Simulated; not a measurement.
# YNi2Sn2, a composed functional: a self-consistent calculation at fixed positions

Program: an electronic-structure code (development build), plane waves with its own PAW datasets. The cell is a known structure type with other elements put in, then strained and with its atoms displaced. It was generated, and needn't be a real material.

## Input

Lengths are in Å, energies in eV and positions fractional. Keys for the starting density, mixing and convergence are left out.

```yaml
crystal:
  lattice:
    - [-0.00714, 4.466299, 0.047682]
    - [4.163258, -0.00714, 0.086683]
    - [1.973413, 2.172017, -5.049013]
  atoms:
    - { symbol: "Y", position: [0.017203, 0.00752, 0.970996] }
    - { symbol: Ni, position: [0.713045, 0.247679, 0.548175], spin: 2.0 }
    - { symbol: Ni, position: [0.264112, 0.749429, 0.462435], spin: -2.0 }
    - { symbol: Sn, position: [0.38397, 0.397963, 0.222562] }
    - { symbol: Sn, position: [0.661694, 0.652749, 0.685151] }
kpoints:
  mp_grid: { grid: [3, 3, 2], shift: [0, 0, 0] }
magnetization:
  spin_polarized: true
scf:
  occupations: { method: fermi_dirac }
hamiltonian:
  pseudopotentials: { kind: paw }
  xc: { preset: r2scan0, exx: 0.132 }
basis:
  ecutwfc: 500
```

## Result

The hybrid ran on the mesh above. Its free energy and density were then corrected to a 4×5×4 mesh, by adding the change that an r2SCAN run showed between the two meshes.

- Free energy: -27624.6491 eV per cell, -5524.9298 eV per atom (its zero depends on the PAW datasets)
- Valence electrons: 75
- k-points at the start of the run: 10
- Spin: collinear
- Total spin moment of the cell: about -0.1 μB

Electrons near each atom are the smooth valence density's integral over a sphere (radii in Å: Y 1.40, Ni 1.38, Sn 1.40). The spheres may overlap, only waves up to 11 Å⁻¹ are summed, and the values aren't ionic charges. The spin moments are the program's own, from other spheres that don't overlap.

| Atom | Electrons | Spin moment, μB |
|---|---|---|
| Y 1 | 8.72 | -0.04 |
| Ni 2 | 18.20 | -0.01 |
| Ni 3 | 17.95 | -0.01 |
| Sn 4 | 12.54 | 0.00 |
| Sn 5 | 12.92 | 0.00 |

Long-wave Fourier components of the smooth valence density, as its integral over the cell times exp(-iG·r), in electrons:

| h k l | d, Å | Re | Im |
|---|---|---|---|
| 0 0 1 | 5.112 | -26.0 | 1.77 |
| 1 0 0 | 4.126 | -11.0 | 0.76 |
| 1 0 1 | 4.059 | -10.3 | -1.65 |
| 0 1 0 | 3.910 | -6.77 | 1.85 |
| 0 1 1 | 3.799 | 2.24 | -0.89 |
| 1 -1 0 | 3.050 | -5.55 | -1.78 |
| 1 1 1 | 3.038 | -5.74 | -1.38 |
| 1 0 -1 | 2.738 | 26.7 | -5.45 |
| 0 1 -1 | 2.692 | 7.90 | -6.44 |
| 1 0 2 | 2.681 | 24.6 | 6.19 |
| 1 1 0 | 2.665 | 28.3 | 1.82 |
| 1 -1 1 | 2.637 | 29.1 | 1.08 |
| 1 -1 -1 | 2.602 | 24.6 | 1.92 |
| 0 1 2 | 2.585 | 2.03 | 6.98 |

This state isn't known to be the ground state.
